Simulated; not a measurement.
# Pr2Ru2AlC, PBE: a self-consistent calculation at fixed positions

Program: an electronic-structure code (development build), plane waves with its own PAW datasets. The cell is a known structure type with other elements put in, then strained and with its atoms displaced. It was generated, and needn't be a real material.

## Input

Lengths are in Å, energies in eV and positions fractional. Keys for the starting density, mixing and convergence are left out.

```yaml
crystal:
  lattice:
    - [-1.952595, 3.286698, 4.427647]
    - [4.030451, -0.009936, 0.065351]
    - [1.937878, 2.947719, -4.20013]
  atoms:
    - { symbol: Pr, position: [0.211191, 0.673632, 0.846248] }
    - { symbol: Pr, position: [0.840398, 0.309087, 0.207095] }
    - { symbol: Ru, position: [0.309516, 0.977863, 0.305183] }
    - { symbol: Ru, position: [0.74878, 0.033836, 0.691649] }
    - { symbol: Al, position: [0.538285, 0.556303, 0.490956] }
    - { symbol: C, position: [0.98143, 0.009135, 0.00131] }
kpoints:
  mp_grid: { grid: [4, 5, 4], shift: [0.0, 0.5, 0.5] }
magnetization:
  spin_polarized: false
scf:
  occupations: { method: fermi_dirac }
  lower_state_search: "off"
hamiltonian:
  pseudopotentials: { kind: paw }
  xc: pbe
basis:
  ecutwfc: 420
```

## Result

- Free energy: -26414.6186 eV per cell, -4402.4364 eV per atom (its zero depends on the PAW datasets)
- Energy extrapolated to zero smearing: -26414.2451 eV per cell
- Valence electrons: 65
- k-points at the start of the run: 40
- Spin: not polarised

Electrons near each atom are the smooth valence density's integral over a sphere (radii in Å: Pr 1.40, Ru 1.40, Al 1.40, C 1.06). The spheres may overlap, only waves up to 11 Å⁻¹ are summed, and the values aren't ionic charges.

| Atom | Electrons |
|---|---|
| Pr 1 | 10.51 |
| Pr 2 | 10.61 |
| Ru 3 | 15.59 |
| Ru 4 | 16.04 |
| Al 5 | 2.85 |
| C 6 | 4.33 |

Long-wave Fourier components of the smooth valence density, as its integral over the cell times exp(-iG·r), in electrons:

| h k l | d, Å | Re | Im |
|---|---|---|---|
| 1 0 0 | 5.243 | 4.03 | 0.54 |
| 0 0 1 | 4.886 | 0.05 | -1.56 |
| 1 0 -1 | 4.336 | 17.6 | -4.86 |
| 0 1 0 | 3.700 | 18.3 | -0.93 |
| 1 -1 -1 | 3.609 | 18.1 | -2.83 |
| 1 -1 0 | 3.392 | -17.1 | 4.57 |
| 0 1 1 | 3.372 | -13.4 | 1.14 |
| 1 0 1 | 3.111 | -2.67 | -0.71 |
| 1 1 0 | 2.753 | 8.76 | -0.74 |
| 2 0 -1 | 2.699 | -7.53 | 2.21 |
| 2 -1 -1 | 2.689 | 5.29 | 0.42 |
| 0 1 -1 | 2.655 | -0.50 | 1.47 |
| 2 0 0 | 2.622 | -18.3 | 8.00 |
| 1 -1 -2 | 2.578 | 2.34 | 2.03 |

This state isn't known to be the ground state.
